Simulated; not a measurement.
# Na6Ge2N2, r2SCAN with spin-orbit coupling: a self-consistent calculation at fixed positions

Program: an electronic-structure code (development build), plane waves with its own PAW datasets. The cell is a known structure type with other elements put in, at an estimated volume. It was generated, and needn't be a real material.

## Input

Lengths are in Å, energies in eV and positions fractional. Keys for the starting density, mixing and convergence are left out.

```yaml
crystal:
  lattice:
    - [6.081956, 0.0, 0.0]
    - [0.0, 6.081956, 0.0]
    - [0.0, 0.0, 4.539685]
  atoms:
    - { symbol: Na, position: [0.2041, 0.7041, 0.0655] }
    - { symbol: Na, position: [0.7041, 0.7959, 0.9345] }
    - { symbol: Na, position: [0.7959, 0.2959, 0.0655] }
    - { symbol: Na, position: [0.2959, 0.2041, 0.9345] }
    - { symbol: Ge, position: [0.0, 0.5, 0.548] }
    - { symbol: Ge, position: [0.5, 0.0, 0.452] }
    - { symbol: Na, position: [0.0, 0.0, 0.5] }
    - { symbol: Na, position: [0.5, 0.5, 0.5] }
    - { symbol: "N", position: [0.0, 0.0, 0.0] }
    - { symbol: "N", position: [0.5, 0.5, 0.0] }
kpoints:
  mp_grid: { grid: [3, 3, 4], shift: [0.0, 0.0, 0.0] }
magnetization:
  noncollinear: true
  spin_orbit: true
scf:
  occupations: { method: fermi_dirac }
hamiltonian:
  pseudopotentials: { kind: paw_fr }
  xc: r2scan
basis:
  ecutwfc: 500
```

## Result

- Free energy: -18294.9380 eV per cell, -1829.4938 eV per atom (its zero depends on the PAW datasets)
- Energy extrapolated to zero smearing: -18294.7991 eV per cell
- Valence electrons: 92
- k-points at the start of the run: 9
- Spin: spinor wavefunctions, with every site's spin moment under 0.01 μB

Electrons near each atom are the smooth valence density's integral over a sphere (radii in Å: Na 1.40, Ge 1.40, N 1.02). The spheres may overlap, only waves up to 11 Å⁻¹ are summed, and the values aren't ionic charges.

| Atom | Electrons |
|---|---|
| Na 1 | 8.65 |
| Na 2 | 8.65 |
| Na 3 | 8.65 |
| Na 4 | 8.65 |
| Ge 5 | 12.64 |
| Ge 6 | 12.64 |
| Na 7 | 8.55 |
| Na 8 | 8.55 |
| N 9 | 4.59 |
| N 10 | 4.59 |

Long-wave Fourier components of the smooth valence density, as its integral over the cell times exp(-iG·r), in electrons:

| h k l | d, Å | Re | Im |
|---|---|---|---|
| 0 0 1 | 4.540 | -0.47 | 0.00 |
| 1 1 0 | 4.301 | -1.38 | 0.00 |
| 1 -1 0 | 4.301 | -1.38 | 0.00 |
| 0 1 1 | 3.638 | 0.00 | -3.08 |
| 0 1 -1 | 3.638 | 0.00 | 3.08 |
| 1 0 1 | 3.638 | 0.00 | 3.08 |
| 1 0 -1 | 3.638 | 0.00 | -3.08 |
| 1 1 1 | 3.122 | 10.5 | -9.93 |
| 1 1 -1 | 3.122 | 10.5 | 9.93 |
| 1 -1 1 | 3.122 | 10.5 | 9.93 |
| 1 -1 -1 | 3.122 | 10.5 | -9.93 |
| 0 2 0 | 3.041 | 17.4 | 0.00 |
| 2 0 0 | 3.041 | 17.4 | 0.00 |
| 1 2 0 | 2.720 | -13.4 | 0.00 |

A later search on this cell and these settings reached a state 38 meV per atom lower, so the state above isn't the ground state.
